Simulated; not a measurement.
# I4Tl2Ag2, RPBE: a self-consistent calculation at fixed positions

Program: an electronic-structure code (development build), plane waves with its own PAW datasets. The cell is a known structure type with other elements put in, at an estimated volume, with no exact symmetry. It was generated, and needn't be a real material.

## Input

Lengths are in Å, energies in eV and positions fractional. Keys for the starting density, mixing and convergence are left out.

```yaml
crystal:
  lattice:
    - [-4.31704071, 4.31955433, 3.97284689]
    - [4.34027897, -4.32433569, 4.00335472]
    - [4.34143011, 4.34872509, -3.97805192]
  atoms:
    - { symbol: I, position: [0.703236, 0.192312, 0.876432] }
    - { symbol: I, position: [0.199277, 0.316743, 0.492656] }
    - { symbol: I, position: [0.334972, 0.821551, 0.141397] }
    - { symbol: I, position: [0.840502, 0.645515, 0.503077] }
    - { symbol: Tl, position: [0.258212, 0.276502, 0.02169] }
    - { symbol: Tl, position: [0.786192, 0.760274, 0.008692] }
    - { symbol: Ag, position: [0.264955, 0.73947, 0.497587] }
    - { symbol: Ag, position: [0.743711, 0.228305, 0.505997] }
kpoints:
  mp_grid: { grid: [3, 3, 3], shift: [0.0, 0.0, 0.5] }
magnetization:
  spin_polarized: false
scf:
  occupations: { method: fermi_dirac, width: 0.0133 }
  lower_state_search: "off"
hamiltonian:
  pseudopotentials: { kind: paw }
  xc: rpbe
basis:
  ecutwfc: 420
```

## Result

- Free energy: -68207.2979 eV per cell, -8525.9122 eV per atom (its zero depends on the PAW datasets)
- Energy extrapolated to zero smearing: -68207.2979 eV per cell
- Valence electrons: 132
- k-points at the start of the run: 14
- Spin: not polarised

Electrons near each atom are the smooth valence density's integral over a sphere (radii in Å: I 1.40, Tl 1.40, Ag 1.40). The spheres may overlap, only waves up to 11 Å⁻¹ are summed, and the values aren't ionic charges.

| Atom | Electrons |
|---|---|
| I 1 | 15.08 |
| I 2 | 15.08 |
| I 3 | 15.09 |
| I 4 | 15.10 |
| Tl 5 | 11.11 |
| Tl 6 | 11.10 |
| Ag 7 | 17.87 |
| Ag 8 | 17.91 |

Long-wave Fourier components of the smooth valence density, as its integral over the cell times exp(-iG·r), in electrons:

| h k l | d, Å | Re | Im |
|---|---|---|---|
| 0 0 1 | 6.151 | -22.3 | -3.18 |
| 1 -1 0 | 6.117 | -25.9 | 2.14 |
| 0 1 0 | 5.891 | -3.26 | -2.07 |
| 0 1 -1 | 5.873 | 1.36 | 1.27 |
| 1 0 0 | 5.866 | 0.39 | -0.35 |
| 1 0 -1 | 5.856 | 6.15 | 0.69 |
| 1 -1 -1 | 4.341 | 16.4 | 1.92 |
| 1 -1 1 | 4.334 | 18.2 | -1.05 |
| 1 1 -1 | 3.988 | 2.76 | -2.90 |
| 0 1 1 | 3.503 | 30.8 | -0.40 |
| 1 0 1 | 3.496 | -29.8 | 4.73 |
| 0 1 -2 | 3.492 | -31.6 | -2.34 |
| 1 -2 0 | 3.492 | -33.2 | 8.12 |
| 1 0 -2 | 3.490 | 29.3 | -1.30 |

This state isn't known to be the ground state.
